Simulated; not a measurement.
# Ir2Pb2Sn8, PBE: a self-consistent calculation at fixed positions

Program: an electronic-structure code (development build), plane waves with its own PAW datasets. The cell is disordered. It was generated, and needn't be a real material.

## Input

Lengths are in Å, energies in eV and positions fractional. Keys for the starting density, mixing and convergence are left out.

```yaml
crystal:
  lattice:
    - [7.322787, 1.331889, -0.085924]
    - [0.232148, 7.390498, -0.750429]
    - [-0.490732, 0.23962, 5.896404]
  atoms:
    - { symbol: Ir, position: [0.147009, 0.958575, 0.677657] }
    - { symbol: Ir, position: [0.06621, 0.85259, 0.188192] }
    - { symbol: Pb, position: [0.43291, 0.694123, 0.956277] }
    - { symbol: Pb, position: [0.491601, 0.782831, 0.461342] }
    - { symbol: Sn, position: [0.299443, 0.123926, 0.109125] }
    - { symbol: Sn, position: [0.146156, 0.458054, 0.838078] }
    - { symbol: Sn, position: [0.686106, 0.064706, 0.323431] }
    - { symbol: Sn, position: [0.865419, 0.185745, 0.951326] }
    - { symbol: Sn, position: [0.612223, 0.401503, 0.626848] }
    - { symbol: Sn, position: [0.971731, 0.292796, 0.424328] }
    - { symbol: Sn, position: [0.262495, 0.491692, 0.351429] }
    - { symbol: Sn, position: [0.833946, 0.783462, 0.768627] }
kpoints:
  mp_grid: { grid: [3, 3, 3], shift: [0.5, 0.0, 0.0] }
magnetization:
  spin_polarized: false
scf:
  occupations: { method: fermi_dirac }
  lower_state_search: "off"
hamiltonian:
  pseudopotentials: { kind: paw }
  xc: pbe
basis:
  ecutwfc: 420
```

## Result

- Free energy: -95872.4431 eV per cell, -7989.3703 eV per atom (its zero depends on the PAW datasets)
- Energy extrapolated to zero smearing: -95872.3176 eV per cell
- Valence electrons: 174
- k-points at the start of the run: 14
- Spin: not polarised

Electrons near each atom are the smooth valence density's integral over a sphere (radii in Å: Ir 1.40, Pb 1.40, Sn 1.40). The spheres may overlap, only waves up to 11 Å⁻¹ are summed, and the values aren't ionic charges.

| Atom | Electrons |
|---|---|
| Ir 1 | 15.65 |
| Ir 2 | 15.64 |
| Pb 3 | 12.08 |
| Pb 4 | 12.14 |
| Sn 5 | 12.21 |
| Sn 6 | 12.22 |
| Sn 7 | 12.23 |
| Sn 8 | 12.26 |
| Sn 9 | 12.31 |
| Sn 10 | 12.27 |
| Sn 11 | 12.28 |
| Sn 12 | 12.15 |

Long-wave Fourier components of the smooth valence density, as its integral over the cell times exp(-iG·r), in electrons:

| h k l | d, Å | Re | Im |
|---|---|---|---|
| 0 1 0 | 7.259 | 12.4 | 3.78 |
| 1 0 0 | 7.258 | 15.2 | -16.6 |
| 0 0 1 | 5.894 | -4.07 | 0.79 |
| 1 1 0 | 5.758 | 24.2 | -4.75 |
| 1 0 -1 | 4.751 | 18.4 | -14.0 |
| 0 1 -1 | 4.682 | 15.1 | 15.1 |
| 1 -1 0 | 4.674 | 2.71 | 19.1 |
| 0 1 1 | 4.476 | -0.46 | -10.1 |
| 1 0 1 | 4.417 | -0.01 | -4.36 |
| 1 1 -1 | 4.331 | -13.4 | 2.21 |
| 1 1 1 | 3.935 | 9.73 | 7.22 |
| 1 -1 -1 | 3.695 | -6.72 | -15.7 |
| 1 -1 1 | 3.630 | 13.8 | 9.30 |
| 0 2 0 | 3.630 | -4.05 | 15.1 |

This state isn't known to be the ground state.
